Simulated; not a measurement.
# NiF6Pt, a composed functional: a self-consistent calculation at fixed positions

Program: an electronic-structure code (development build), plane waves with its own PAW datasets. The cell is strained, with displaced atoms. It was generated, and needn't be a real material.

## Input

Lengths are in Å, energies in eV and positions fractional. Keys for the starting density, mixing and convergence are left out.

```yaml
crystal:
  lattice:
    - [4.830326, 0.023393, 0.017338]
    - [-2.394904, 4.341724, -0.100508]
    - [-2.392373, 1.341357, 4.510267]
  atoms:
    - { symbol: Ni, position: [0.49817, 0.4886, 0.518032] }
    - { symbol: F, position: [0.240564, 0.098432, 0.789378] }
    - { symbol: F, position: [0.844624, 0.382396, 0.725929] }
    - { symbol: F, position: [0.613236, 0.757383, 0.75957] }
    - { symbol: F, position: [0.786718, 0.933393, 0.289014] }
    - { symbol: F, position: [0.115841, 0.606322, 0.23382] }
    - { symbol: F, position: [0.363586, 0.244646, 0.300241] }
    - { symbol: Pt, position: [0.013946, 0.018324, 0.973888] }
kpoints:
  mp_grid: { grid: [5, 4, 4], shift: [0.0, 0.5, 0.0] }
magnetization:
  spin_polarized: false
scf:
  occupations: { method: fermi_dirac }
  lower_state_search: "off"
hamiltonian:
  pseudopotentials: { kind: paw }
  xc: { exchange: { rpw86: 0.25, slater: 0.75 }, correlation: pbe }
basis:
  ecutwfc: 420
```

## Result

- Free energy: -22782.8202 eV per cell, -2847.8525 eV per atom (its zero depends on the PAW datasets)
- Energy extrapolated to zero smearing: -22782.7165 eV per cell
- Valence electrons: 78
- k-points at the start of the run: 40
- Spin: not polarised

Electrons near each atom are the smooth valence density's integral over a sphere (radii in Å: Ni 1.38, F 0.96, Pt 1.40). The spheres may overlap, only waves up to 11 Å⁻¹ are summed, and the values aren't ionic charges.

| Atom | Electrons |
|---|---|
| Ni 1 | 18.75 |
| F 2 | 7.10 |
| F 3 | 6.74 |
| F 4 | 6.71 |
| F 5 | 6.60 |
| F 6 | 6.63 |
| F 7 | 6.74 |
| Pt 8 | 18.28 |

Long-wave Fourier components of the smooth valence density, as its integral over the cell times exp(-iG·r), in electrons:

| h k l | d, Å | Re | Im |
|---|---|---|---|
| 0 0 1 | 4.546 | -3.61 | 4.07 |
| 0 1 0 | 4.197 | -0.11 | -3.96 |
| 1 0 0 | 4.033 | -0.83 | -1.00 |
| 1 -1 -1 | 3.989 | -5.28 | -2.81 |
| 1 0 -1 | 3.624 | 32.2 | -0.71 |
| 1 -1 0 | 3.624 | 30.1 | -0.79 |
| 0 1 1 | 3.599 | 28.2 | 1.48 |
| 0 1 -1 | 2.741 | 20.4 | 1.37 |
| 1 0 1 | 2.639 | 17.7 | -4.96 |
| 1 -1 -2 | 2.614 | 18.0 | -8.97 |
| 1 1 0 | 2.497 | 10.2 | -0.61 |
| 1 -2 -1 | 2.476 | 5.48 | -3.22 |
| 2 -1 -1 | 2.415 | 6.58 | -2.67 |
| 1 -1 1 | 2.317 | -2.48 | 3.09 |

This state isn't known to be the ground state.
